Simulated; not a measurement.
# S2Au2Na2, HSE06: a self-consistent calculation at fixed positions

Program: an electronic-structure code (development build), plane waves with its own PAW datasets. The cell is a known structure type with other elements put in, then strained and with its atoms displaced. It was generated, and needn't be a real material.

## Input

Lengths are in Å, energies in eV and positions fractional. Keys for the starting density, mixing and convergence are left out.

```yaml
crystal:
  lattice:
    - [4.286963, -0.057985, 0.032205]
    - [-2.193698, 3.794148, -0.005825]
    - [0.05982, 0.022043, 7.981291]
  atoms:
    - { symbol: S, position: [0.213474, 0.537335, 0.753436] }
    - { symbol: S, position: [0.67634, 0.361634, 0.235201] }
    - { symbol: Au, position: [0.332426, 0.669989, 0.235519] }
    - { symbol: Au, position: [0.668287, 0.301756, 0.754393] }
    - { symbol: Na, position: [0.957687, 0.938819, 0.988042] }
    - { symbol: Na, position: [0.019262, 0.069677, 0.49933] }
kpoints:
  mp_grid: { grid: [3, 3, 2], shift: [0, 0, 0] }
magnetization:
  spin_polarized: false
scf:
  occupations: { method: methfessel_paxton, width: 0.1967 }
hamiltonian:
  pseudopotentials: { kind: paw }
  xc: hse06
basis:
  ecutwfc: 420
```

## Result

The hybrid ran on the mesh above. Its free energy and density were then corrected to a 5×5×3 mesh, by adding the change that a PBE run showed between the two meshes.

- Free energy: -31085.0161 eV per cell, -5180.8360 eV per atom (its zero depends on the PAW datasets)
- Valence electrons: 68
- k-points at the start of the run: 10
- Spin: not polarised

Electrons near each atom are the smooth valence density's integral over a sphere (radii in Å: S 1.32, Au 1.40, Na 1.40). The spheres may overlap, only waves up to 11 Å⁻¹ are summed, and the values aren't ionic charges.

| Atom | Electrons |
|---|---|
| S 1 | 5.81 |
| S 2 | 5.36 |
| Au 3 | 17.91 |
| Au 4 | 18.18 |
| Na 5 | 8.26 |
| Na 6 | 8.25 |

Long-wave Fourier components of the smooth valence density, as the integral over the cell of the density times exp(-iG·r), in electrons:

| h k l | d, Å | Re | Im |
|---|---|---|---|
| 0 0 1 | 7.981 | 2.69 | 0.65 |
| 0 0 2 | 3.990 | -21.2 | -1.18 |
| 1 -1 0 | 3.768 | -5.59 | 2.89 |
| 0 1 0 | 3.764 | -3.84 | -3.27 |
| 1 0 0 | 3.682 | -0.22 | 0.75 |
| 1 -1 1 | 3.421 | 14.2 | -4.09 |
| 0 1 1 | 3.412 | 19.4 | 7.56 |
| 0 1 -1 | 3.397 | -21.0 | 4.58 |
| 1 -1 -1 | 3.394 | -15.6 | -0.88 |
| 1 0 1 | 3.364 | -17.7 | 4.82 |
| 1 0 -1 | 3.323 | 15.5 | -0.47 |
| 1 -1 2 | 2.754 | 28.8 | 1.90 |
| 0 1 2 | 2.746 | 25.3 | 3.50 |
| 0 1 -2 | 2.730 | 22.0 | -0.23 |

This state isn't known to be the ground state.
